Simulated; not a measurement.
# Yb2Pt6, r2SCAN: a self-consistent calculation at fixed positions

Program: an electronic-structure code (development build), plane waves with its own PAW datasets. The cell matches entry 1522642 of the Crystallography Open Database, at 0.973 times its volume per atom.

## Input

Lengths are in Å, energies in eV and positions fractional. Keys for the starting density, mixing and convergence are left out.

```yaml
crystal:
  lattice:
    - [4.04382118, 4.04382118, 0.0]
    - [0.0, 4.04382118, 4.04382118]
    - [4.04382118, 0.0, 4.04382118]
  atoms:
    - { symbol: Yb, position: [0.0, 0.0, 0.0], spin: 1.0 }
    - { symbol: Yb, position: [0.5, 0.5, 0.5], spin: 1.0 }
    - { symbol: Pt, position: [0.0, 0.5, 0.0], spin: 0.0 }
    - { symbol: Pt, position: [0.5, 0.0, 0.5], spin: 0.0 }
    - { symbol: Pt, position: [0.0, 0.0, 0.5], spin: 0.0 }
    - { symbol: Pt, position: [0.5, 0.5, 0.0], spin: 0.0 }
    - { symbol: Pt, position: [0.0, 0.5, 0.5], spin: 0.0 }
    - { symbol: Pt, position: [0.5, 0.0, 0.0], spin: 0.0 }
kpoints:
  mp_grid: { grid: [4, 4, 4], shift: [0.0, 0.0, 0.0] }
magnetization:
  spin_polarized: true
scf:
  occupations: { method: fermi_dirac }
hamiltonian:
  pseudopotentials: { kind: paw }
  xc: r2scan
basis:
  ecutwfc: 500
```

## Result

- Free energy: -102839.8360 eV per cell, -12854.9795 eV per atom (its zero depends on the PAW datasets)
- Energy extrapolated to zero smearing: -102839.6876 eV per cell
- Valence electrons: 156
- k-points at the start of the run: 36 (the crystal's symmetry wasn't imposed)
- Spin: collinear
- Total spin moment of the cell: about 1.5 μB

Electrons near each atom are the smooth valence density's integral over a sphere (radii in Å: Yb 1.40, Pt 1.40). The spheres may overlap, only waves up to 11 Å⁻¹ are summed, and the values aren't ionic charges. The spin moments are the program's own, from other spheres that don't overlap.

| Atom | Electrons | Spin moment, μB |
|---|---|---|
| Yb 1 | 22.29 | 0.67 |
| Yb 2 | 22.29 | 0.67 |
| Pt 3 | 17.09 | 0.03 |
| Pt 4 | 17.09 | 0.03 |
| Pt 5 | 17.09 | 0.03 |
| Pt 6 | 17.09 | 0.03 |
| Pt 7 | 17.09 | 0.02 |
| Pt 8 | 17.09 | 0.02 |

Long-wave Fourier components of the smooth valence density, as its integral over the cell times exp(-iG·r), in electrons:

| h k l | d, Å | Re | Im |
|---|---|---|---|
| 0 1 1 | 4.044 | 11.0 | 0.00 |
| 1 0 1 | 4.044 | 11.0 | 0.00 |
| 1 1 0 | 4.044 | 11.0 | 0.00 |
| 0 1 -1 | 2.859 | 11.0 | 0.00 |
| 1 0 -1 | 2.859 | 11.0 | 0.00 |
| 1 1 2 | 2.859 | 11.0 | 0.00 |
| 1 -1 0 | 2.859 | 11.0 | 0.00 |
| 1 2 1 | 2.859 | 11.0 | 0.00 |
| 2 1 1 | 2.859 | 11.0 | 0.00 |
| 0 0 2 | 2.335 | 76.1 | 0.00 |
| 0 2 0 | 2.335 | 76.1 | 0.00 |
| 2 0 0 | 2.335 | 76.1 | 0.00 |
| 2 2 2 | 2.335 | 76.1 | 0.00 |
| 0 2 2 | 2.022 | 62.9 | 0.00 |

This state isn't known to be the ground state.
